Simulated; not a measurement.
# PbTiS3, B3LYP: a self-consistent calculation at fixed positions

Program: an electronic-structure code (development build), plane waves with its own PAW datasets. The cell is a known structure type with other elements put in, then strained and with its atoms displaced. It was generated, and needn't be a real material.

## Input

Lengths are in Å, energies in eV and positions fractional. Keys for the starting density, mixing and convergence are left out.

```yaml
crystal:
  lattice:
    - [4.684976, -0.028425, -0.026524]
    - [-0.028425, 4.56878, 0.055688]
    - [-0.026524, 0.055688, 4.419775]
  atoms:
    - { symbol: Pb, position: [0.991882, 0.994894, 0.023815] }
    - { symbol: Ti, position: [0.500022, 0.502437, 0.486593], spin: 1.0 }
    - { symbol: S, position: [0.494583, 0.50496, 0.017305] }
    - { symbol: S, position: [0.500695, 0.984474, 0.485621] }
    - { symbol: S, position: [0.016422, 0.511228, 0.505651] }
kpoints:
  mp_grid: { grid: [4, 4, 4], shift: [0, 0, 0] }
magnetization:
  spin_polarized: true
scf:
  occupations: { method: fermi_dirac }
hamiltonian:
  pseudopotentials: { kind: paw }
  xc: b3lyp
basis:
  ecutwfc: 420
```

## Result

- Free energy: -17150.0077 eV per cell, -3430.0015 eV per atom (its zero depends on the PAW datasets)
- Energy extrapolated to zero smearing: -17150.0036 eV per cell
- Valence electrons: 44
- k-points at the start of the run: 36
- Spin: collinear, with every site's spin moment under 0.01 μB

Electrons near each atom are the smooth valence density's integral over a sphere (radii in Å: Pb 1.40, Ti 1.40, S 1.32). The spheres may overlap, only waves up to 11 Å⁻¹ are summed, and the values aren't ionic charges.

| Atom | Electrons |
|---|---|
| Pb 1 | 11.73 |
| Ti 2 | 11.69 |
| S 3 | 5.68 |
| S 4 | 5.59 |
| S 5 | 5.53 |

Long-wave Fourier components of the smooth valence density, as its integral over the cell times exp(-iG·r), in electrons:

| h k l | d, Å | Re | Im |
|---|---|---|---|
| 1 0 0 | 4.684 | -3.49 | -0.06 |
| 0 1 0 | 4.567 | -3.43 | 1.34 |
| 0 0 1 | 4.419 | -3.45 | -2.99 |
| 1 -1 0 | 3.290 | 12.7 | 0.93 |
| 1 1 0 | 3.251 | 12.6 | 0.80 |
| 1 0 -1 | 3.233 | 12.4 | 0.40 |
| 0 1 1 | 3.216 | 12.5 | -0.84 |
| 1 0 1 | 3.196 | 12.4 | 0.82 |
| 0 1 -1 | 3.137 | 12.1 | 0.23 |
| 1 -1 -1 | 2.672 | 6.36 | 1.51 |
| 1 1 1 | 2.631 | 6.16 | -1.19 |
| 1 -1 1 | 2.607 | 6.07 | -1.82 |
| 1 1 -1 | 2.607 | 5.93 | 2.10 |
| 2 0 0 | 2.342 | 15.9 | 0.34 |

This state isn't known to be the ground state. A hybrid can settle in a wrong state on a partly filled d or f shell, so these values are doubtful.
